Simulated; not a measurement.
# B3C2Y2KHSiGa, r2SCAN: a self-consistent calculation at fixed positions

Program: an electronic-structure code (development build), plane waves with its own PAW datasets. The cell is a stack of two films. It was generated, and needn't be a real material.

## Input

Lengths are in Å, energies in eV and positions fractional. Keys for the starting density, mixing and convergence are left out.

```yaml
crystal:
  lattice:
    - [3.845504, 0.05927, -0.075428]
    - [-1.820175, 6.95662, 0.007178]
    - [-0.139344, -0.032594, 7.280957]
  atoms:
    - { symbol: B, position: [0.672744, 0.871188, 0.114138] }
    - { symbol: C, position: [0.548122, 0.637599, 0.102187] }
    - { symbol: C, position: [0.753513, 0.042954, 0.145792] }
    - { symbol: B, position: [0.389062, 0.425749, 0.124509] }
    - { symbol: B, position: [0.83188, 0.282251, 0.090697] }
    - { symbol: "Y", position: [0.270021, 0.100639, 0.354326] }
    - { symbol: "Y", position: [0.033369, 0.578959, 0.339401] }
    - { symbol: K, position: [0.810403, 0.671641, 0.706675] }
    - { symbol: H, position: [0.31515, 0.723552, 0.906477] }
    - { symbol: Si, position: [0.042625, 0.20217, 0.821732] }
    - { symbol: Ga, position: [0.533469, 0.153505, 0.632188] }
kpoints:
  mp_grid: { grid: [5, 3, 3], shift: [0.5, 0.5, 0.5] }
magnetization:
  spin_polarized: false
scf:
  occupations: { method: gaussian, width: 0.1289 }
  lower_state_search: "off"
hamiltonian:
  pseudopotentials: { kind: paw }
  xc: r2scan
basis:
  ecutwfc: 500
```

## Result

- Free energy: -14671.9173 eV per cell, -1333.8107 eV per atom (its zero depends on the PAW datasets)
- Energy extrapolated to zero smearing: -14671.8971 eV per cell
- Valence electrons: 66
- k-points at the start of the run: 23
- Spin: not polarised

Electrons near each atom are the smooth valence density's integral over a sphere (radii in Å: B 1.15, C 1.06, Y 1.40, K 1.40, H 0.66, Si 1.40, Ga 1.40). The spheres may overlap, only waves up to 11 Å⁻¹ are summed, and the values aren't ionic charges.

| Atom | Electrons |
|---|---|
| B 1 | 3.84 |
| C 2 | 3.92 |
| C 3 | 4.38 |
| B 4 | 2.96 |
| B 5 | 2.64 |
| Y 6 | 9.09 |
| Y 7 | 8.86 |
| K 8 | 7.90 |
| H 9 | 0.55 |
| Si 10 | 3.14 |
| Ga 11 | 12.51 |

Long-wave Fourier components of the smooth valence density, as its integral over the cell times exp(-iG·r), in electrons:

| h k l | d, Å | Re | Im |
|---|---|---|---|
| 0 0 1 | 7.277 | -7.48 | -5.52 |
| 0 1 0 | 6.984 | 3.45 | -6.30 |
| 0 1 -1 | 5.059 | -5.90 | 2.96 |
| 0 1 1 | 5.019 | -1.95 | 7.77 |
| 1 0 0 | 3.733 | -5.12 | 4.42 |
| 1 -1 0 | 3.676 | -4.11 | -10.1 |
| 0 0 2 | 3.638 | -10.2 | -9.79 |
| 0 2 0 | 3.492 | -1.81 | -26.3 |
| 1 0 -1 | 3.376 | 8.84 | 10.5 |
| 1 -1 -1 | 3.328 | -0.34 | 15.3 |
| 1 0 1 | 3.269 | -6.65 | -1.42 |
| 0 1 -2 | 3.237 | 5.35 | 2.02 |
| 1 -1 1 | 3.236 | 12.8 | 13.9 |
| 0 1 2 | 3.216 | -2.61 | -6.72 |

This state isn't known to be the ground state.
